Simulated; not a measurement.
# F12Ag2Au2, PBE: a self-consistent calculation at fixed positions

Program: an electronic-structure code (development build), plane waves with its own PAW datasets. The cell is a known structure type with other elements put in, then strained and with its atoms displaced. It was generated, and needn't be a real material.

## Input

Lengths are in Å, energies in eV and positions fractional. Keys for the starting density, mixing and convergence are left out.

```yaml
crystal:
  lattice:
    - [2.411096, 4.380065, 0.013971]
    - [-5.016266, -0.003096, -0.018308]
    - [-2.228806, -1.271574, 9.62247]
  atoms:
    - { symbol: F, position: [0.299446, 0.886632, 0.130669] }
    - { symbol: F, position: [0.645609, 0.064989, 0.861113] }
    - { symbol: F, position: [0.031802, 0.493025, 0.364192] }
    - { symbol: F, position: [0.980772, 0.543265, 0.61527] }
    - { symbol: Ag, position: [0.536666, 0.503653, 0.503947] }
    - { symbol: F, position: [0.750627, 0.876304, 0.372694] }
    - { symbol: F, position: [0.26653, 0.11751, 0.635348] }
    - { symbol: Ag, position: [0.982871, 0.047279, 0.976627] }
    - { symbol: F, position: [0.430057, 0.166056, 0.375603] }
    - { symbol: F, position: [0.603923, 0.832262, 0.61681] }
    - { symbol: F, position: [0.981006, 0.271637, 0.142214] }
    - { symbol: F, position: [0.008811, 0.719987, 0.854185] }
    - { symbol: F, position: [0.649535, 0.570167, 0.13427] }
    - { symbol: F, position: [0.360306, 0.490035, 0.867796] }
    - { symbol: Au, position: [0.678079, 0.21021, 0.234949] }
    - { symbol: Au, position: [0.31246, 0.762327, 0.768291] }
kpoints:
  mp_grid: { grid: [4, 4, 2], shift: [0.0, 0.5, 0.5] }
magnetization:
  spin_polarized: false
scf:
  occupations: { method: fermi_dirac }
  lower_state_search: "off"
hamiltonian:
  pseudopotentials: { kind: paw }
  xc: pbe
basis:
  ecutwfc: 420
```

## Result

- Free energy: -51157.0905 eV per cell, -3197.3182 eV per atom (its zero depends on the PAW datasets)
- Energy extrapolated to zero smearing: -51157.0191 eV per cell
- Valence electrons: 160
- k-points at the start of the run: 16
- Spin: not polarised

Electrons near each atom are the smooth valence density's integral over a sphere (radii in Å: F 0.96, Ag 1.40, Au 1.40). The spheres may overlap, only waves up to 11 Å⁻¹ are summed, and the values aren't ionic charges.

| Atom | Electrons |
|---|---|
| F 1 | 6.63 |
| F 2 | 6.85 |
| F 3 | 6.59 |
| F 4 | 6.65 |
| Ag 5 | 18.09 |
| F 6 | 6.68 |
| F 7 | 6.68 |
| Ag 8 | 18.21 |
| F 9 | 6.67 |
| F 10 | 6.64 |
| F 11 | 6.78 |
| F 12 | 6.78 |
| F 13 | 6.68 |
| F 14 | 7.12 |
| Au 15 | 18.43 |
| Au 16 | 19.66 |

Long-wave Fourier components of the smooth valence density, as the integral over the cell of the density times exp(-iG·r), in electrons:

| h k l | d, Å | Re | Im |
|---|---|---|---|
| 0 0 1 | 9.632 | 1.26 | 2.61 |
| 0 0 2 | 4.816 | -4.90 | 4.14 |
| 0 1 0 | 4.353 | 3.71 | 1.78 |
| 1 0 0 | 4.342 | -11.2 | 5.07 |
| 1 -1 -1 | 4.240 | 3.88 | 7.93 |
| 0 1 1 | 4.184 | -6.58 | -2.85 |
| 1 -1 0 | 4.171 | -6.29 | 4.12 |
| 1 0 -1 | 4.165 | -2.23 | -4.21 |
| 0 1 -1 | 3.779 | 54.4 | -3.70 |
| 1 0 1 | 3.779 | 52.3 | -2.72 |
| 1 -1 -2 | 3.644 | 57.3 | 0.95 |
| 1 -1 1 | 3.515 | -10.2 | 12.8 |
| 0 1 2 | 3.471 | -7.34 | 0.85 |
| 1 0 -2 | 3.455 | 7.30 | 2.82 |

This state isn't known to be the ground state.
